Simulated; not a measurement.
# Li2K2SeCl, PBE: a self-consistent calculation at fixed positions

Program: an electronic-structure code (development build), plane waves with its own PAW datasets. The cell is a crystal's, with a point defect. It was generated, and needn't be a real material.

## Input

Lengths are in Å, energies in eV and positions fractional. Keys for the starting density, mixing and convergence are left out.

```yaml
crystal:
  lattice:
    - [4.545121, -0.008131, -0.098512]
    - [-0.008131, 4.493475, 0.034535]
    - [-0.157921, 0.055361, 7.251376]
  atoms:
    - { symbol: Li, position: [0.735706, 0.276782, 0.013255] }
    - { symbol: Li, position: [0.275832, 0.735221, 0.996558] }
    - { symbol: K, position: [0.253419, 0.24579, 0.637781] }
    - { symbol: K, position: [0.729657, 0.742951, 0.354002] }
    - { symbol: Se, position: [0.254659, 0.237329, 0.215803] }
    - { symbol: Cl, position: [0.745111, 0.736705, 0.798699] }
kpoints:
  mp_grid: { grid: [4, 4, 3], shift: [0.5, 0.0, 0.0] }
magnetization:
  spin_polarized: false
scf:
  occupations: { method: fermi_dirac }
  lower_state_search: "off"
hamiltonian:
  pseudopotentials: { kind: paw }
  xc: pbe
basis:
  ecutwfc: 420
```

## Result

- Free energy: -10039.4207 eV per cell, -1673.2368 eV per atom (its zero depends on the PAW datasets)
- Energy extrapolated to zero smearing: -10039.3903 eV per cell
- Valence electrons: 47
- k-points at the start of the run: 24
- Spin: not polarised

Electrons near each atom are the smooth valence density's integral over a sphere (radii in Å: Li 1.40, K 1.40, Se 1.40, Cl 1.28). The spheres may overlap, only waves up to 11 Å⁻¹ are summed, and the values aren't ionic charges.

| Atom | Electrons |
|---|---|
| Li 1 | 2.58 |
| Li 2 | 2.56 |
| K 3 | 7.87 |
| K 4 | 7.87 |
| Se 5 | 15.03 |
| Cl 6 | 6.20 |

Long-wave Fourier components of the smooth valence density, as its integral over the cell times exp(-iG·r), in electrons:

| h k l | d, Å | Re | Im |
|---|---|---|---|
| 0 0 1 | 7.246 | 0.43 | -9.11 |
| 1 0 0 | 4.542 | -2.11 | -8.32 |
| 0 1 0 | 4.493 | -0.07 | -8.21 |
| 1 0 -1 | 3.926 | 7.12 | -1.79 |
| 0 1 1 | 3.845 | -7.87 | -2.04 |
| 0 1 -1 | 3.793 | 7.06 | -0.07 |
| 1 0 1 | 3.775 | -7.17 | -0.29 |
| 0 0 2 | 3.623 | -13.2 | -2.94 |
| 1 -1 0 | 3.199 | 22.1 | -1.27 |
| 1 1 0 | 3.189 | -21.9 | -2.22 |
| 1 -1 -1 | 2.972 | -5.90 | 6.85 |
| 1 1 -1 | 2.940 | 7.24 | -7.21 |
| 1 1 1 | 2.898 | 5.60 | 7.23 |
| 1 0 -2 | 2.894 | 15.6 | 6.85 |

This state isn't known to be the ground state.
